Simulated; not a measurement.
# In3Hg3Tb2Bi2, PBE: a self-consistent calculation at fixed positions

Program: an electronic-structure code (development build), plane waves with its own PAW datasets. The cell is a stack of two films. It was generated, and needn't be a real material.

## Input

Lengths are in Å, energies in eV and positions fractional. Keys for the starting density, mixing and convergence are left out.

```yaml
crystal:
  lattice:
    - [3.891264, -0.07546, -0.006678]
    - [-1.866952, -4.107642, 0.006737]
    - [-0.028007, -0.013667, 16.413331]
  atoms:
    - { symbol: In, position: [0.197074, 0.556301, 0.125555] }
    - { symbol: In, position: [0.711908, 0.757466, 0.307507] }
    - { symbol: In, position: [0.272291, 0.912906, 0.478343] }
    - { symbol: Hg, position: [0.814414, 0.986206, 0.038757] }
    - { symbol: Hg, position: [0.407932, 0.178905, 0.208208] }
    - { symbol: Hg, position: [0.000942, 0.341112, 0.3917] }
    - { symbol: Tb, position: [0.996031, 0.937335, 0.695297] }
    - { symbol: Tb, position: [0.325171, 0.555322, 0.908953] }
    - { symbol: Bi, position: [0.37604, 0.584612, 0.580836] }
    - { symbol: Bi, position: [0.666248, 0.247546, 0.814834] }
kpoints:
  mp_grid: { grid: [5, 4, 2], shift: [0.5, 0.5, 0.0] }
magnetization:
  spin_polarized: false
scf:
  occupations: { method: fermi_dirac }
  lower_state_search: "off"
hamiltonian:
  pseudopotentials: { kind: paw }
  xc: pbe
basis:
  ecutwfc: 420
```

## Result

- Free energy: -102903.7546 eV per cell, -10290.3755 eV per atom (its zero depends on the PAW datasets)
- Energy extrapolated to zero smearing: -102902.8726 eV per cell
- Valence electrons: 167
- k-points at the start of the run: 20
- Spin: not polarised

Electrons near each atom are the smooth valence density's integral over a sphere (radii in Å: In 1.40, Hg 1.40, Tb 1.40, Bi 1.40). The spheres may overlap, only waves up to 11 Å⁻¹ are summed, and the values aren't ionic charges.

| Atom | Electrons |
|---|---|
| In 1 | 11.56 |
| In 2 | 11.45 |
| In 3 | 11.69 |
| Hg 4 | 18.65 |
| Hg 5 | 18.70 |
| Hg 6 | 18.70 |
| Tb 7 | 16.91 |
| Tb 8 | 16.97 |
| Bi 9 | 13.17 |
| Bi 10 | 13.19 |

Long-wave Fourier components of the smooth valence density, as its integral over the cell times exp(-iG·r), in electrons:

| h k l | d, Å | Re | Im |
|---|---|---|---|
| 0 0 1 | 16.413 | 3.15 | -10.6 |
| 0 0 2 | 8.207 | -1.80 | 2.51 |
| 0 0 3 | 5.471 | -0.31 | -5.89 |
| 0 1 0 | 4.143 | 4.18 | -2.80 |
| 0 0 4 | 4.103 | -9.79 | 7.20 |
| 0 1 1 | 4.019 | -9.01 | -3.85 |
| 0 1 -1 | 4.015 | 10.9 | -5.44 |
| 0 1 2 | 3.701 | 5.82 | -4.27 |
| 0 1 -2 | 3.696 | -18.8 | 33.9 |
| 1 0 0 | 3.574 | 3.18 | -12.9 |
| 1 0 -1 | 3.494 | -8.41 | 6.54 |
| 1 0 1 | 3.490 | -11.8 | 12.2 |
| 1 -1 0 | 3.470 | 6.30 | 25.1 |
| 1 -1 -1 | 3.397 | 3.17 | 7.89 |

This state isn't known to be the ground state.
